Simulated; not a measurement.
# Sb2Na2Ti2O, PBE: a self-consistent calculation at fixed positions

Program: an electronic-structure code (development build), plane waves with its own PAW datasets. The cell is a slab in vacuum. It was generated, and needn't be a real material.

## Input

Lengths are in Å, energies in eV and positions fractional. Keys for the starting density, mixing and convergence are left out.

```yaml
crystal:
  lattice:
    - [5.96066, 0.0, 0.0]
    - [-0.050356, 8.865592, 0.0]
    - [0.0, 0.0, 16.04845371]
  atoms:
    - { symbol: Sb, position: [0.941246, 0.798532, 0.4835772] }
    - { symbol: Sb, position: [0.410508, 0.354366, 0.56279004] }
    - { symbol: Na, position: [0.964239, 0.455469, 0.54668011] }
    - { symbol: Na, position: [0.425778, 0.700483, 0.50016638] }
    - { symbol: Ti, position: [0.694391, 0.086103, 0.52365219] }
    - { symbol: Ti, position: [0.188519, 0.070006, 0.52370652] }
    - { symbol: O, position: [0.4456, 0.008332, 0.43720996] }
kpoints:
  mp_grid: { grid: [3, 2, 1], shift: [0.5, 0.5, 0.0] }
magnetization:
  spin_polarized: false
scf:
  occupations: { method: fermi_dirac }
hamiltonian:
  pseudopotentials: { kind: paw }
  xc: pbe
basis:
  ecutwfc: 420
efield:
  axis: 3
  dipole_correction: true
```

## Result

- Free energy: -21506.2697 eV per cell, -3072.3242 eV per atom (its zero depends on the PAW datasets)
- Energy extrapolated to zero smearing: -21506.1865 eV per cell
- Valence electrons: 78
- k-points at the start of the run: 3
- Spin: not polarised

Electrons near each atom are the smooth valence density's integral over a sphere (radii in Å: Sb 1.40, Na 1.40, Ti 1.40, O 0.95). The spheres may overlap, only waves up to 11 Å⁻¹ are summed, and the values aren't ionic charges.

| Atom | Electrons |
|---|---|
| Sb 1 | 13.07 |
| Sb 2 | 13.10 |
| Na 3 | 8.25 |
| Na 4 | 8.22 |
| Ti 5 | 10.53 |
| Ti 6 | 10.57 |
| O 7 | 5.45 |

Long-wave Fourier components of the smooth valence density, as its integral over the cell times exp(-iG·r), in electrons:

| h k l | d, Å | Re | Im |
|---|---|---|---|
| 0 0 1 | 16.049 | -74.1 | 7.82 |
| 0 1 0 | 8.866 | 10.4 | -2.77 |
| 0 0 2 | 8.024 | 63.6 | -13.8 |
| 0 1 1 | 7.760 | -2.87 | -3.84 |
| 0 1 -1 | 7.760 | -18.0 | 7.13 |
| 1 0 0 | 5.961 | -3.28 | -5.89 |
| 0 1 2 | 5.949 | -3.04 | 10.8 |
| 0 1 -2 | 5.949 | 24.1 | -8.24 |
| 1 0 1 | 5.588 | 4.22 | 4.22 |
| 1 0 -1 | 5.588 | 0.55 | 6.23 |
| 0 0 3 | 5.349 | -49.5 | 17.2 |
| 1 -1 0 | 4.960 | 4.72 | -8.27 |
| 1 1 0 | 4.934 | -4.99 | 13.3 |
| 1 0 2 | 4.785 | -3.21 | -1.93 |

This state isn't known to be the ground state.
